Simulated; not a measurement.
# Bi2Ho2Te2, PBE: a self-consistent calculation at fixed positions

Program: an electronic-structure code (development build), plane waves with its own PAW datasets. The cell is a known structure type with other elements put in, then strained and with its atoms displaced. It was generated, and needn't be a real material.

## Input

Lengths are in Å, energies in eV and positions fractional. Keys for the starting density, mixing and convergence are left out.

```yaml
crystal:
  lattice:
    - [4.241657, -0.050727, 0.054131]
    - [-0.050727, 4.335994, 0.019079]
    - [0.114532, 0.040368, 8.975752]
  atoms:
    - { symbol: Bi, position: [0.075107, 0.045956, 0.020124] }
    - { symbol: Bi, position: [0.472627, 0.504185, 0.998293] }
    - { symbol: Ho, position: [0.028467, 0.501703, 0.275726] }
    - { symbol: Ho, position: [0.503541, 0.983341, 0.733459] }
    - { symbol: Te, position: [0.975975, 0.490068, 0.660237] }
    - { symbol: Te, position: [0.573628, 0.085562, 0.368794] }
kpoints:
  mp_grid: { grid: [4, 4, 2], shift: [0.0, 0.5, 0.5] }
magnetization:
  spin_polarized: false
scf:
  occupations: { method: fermi_dirac }
  lower_state_search: "off"
hamiltonian:
  pseudopotentials: { kind: paw }
  xc: pbe
basis:
  ecutwfc: 420
```

## Result

- Free energy: -61390.5972 eV per cell, -10231.7662 eV per atom (its zero depends on the PAW datasets)
- Energy extrapolated to zero smearing: -61389.9381 eV per cell
- Valence electrons: 104
- k-points at the start of the run: 16
- Spin: not polarised

Electrons near each atom are the smooth valence density's integral over a sphere (radii in Å: Bi 1.40, Ho 1.40, Te 1.40). The spheres may overlap, only waves up to 11 Å⁻¹ are summed, and the values aren't ionic charges.

| Atom | Electrons |
|---|---|
| Bi 1 | 13.13 |
| Bi 2 | 13.12 |
| Ho 3 | 19.05 |
| Ho 4 | 18.99 |
| Te 5 | 14.20 |
| Te 6 | 14.23 |

Long-wave Fourier components of the smooth valence density, as its integral over the cell times exp(-iG·r), in electrons:

| h k l | d, Å | Re | Im |
|---|---|---|---|
| 0 0 1 | 8.973 | 4.10 | 0.21 |
| 0 0 2 | 4.487 | -17.1 | 0.52 |
| 0 1 0 | 4.335 | -2.22 | -7.88 |
| 1 0 0 | 4.240 | -0.13 | -2.00 |
| 0 1 1 | 3.918 | -5.76 | 14.6 |
| 0 1 -1 | 3.889 | 5.44 | -11.3 |
| 1 0 1 | 3.872 | -2.33 | -25.3 |
| 1 0 -1 | 3.796 | 0.41 | 4.97 |
| 0 1 2 | 3.132 | 6.72 | 4.88 |
| 1 0 2 | 3.122 | -6.92 | -16.2 |
| 0 1 -2 | 3.103 | -1.50 | -10.6 |
| 1 -1 0 | 3.068 | -30.4 | 2.63 |
| 1 0 -2 | 3.043 | -0.74 | 8.10 |
| 1 1 0 | 2.996 | -27.4 | 2.99 |

This state isn't known to be the ground state.
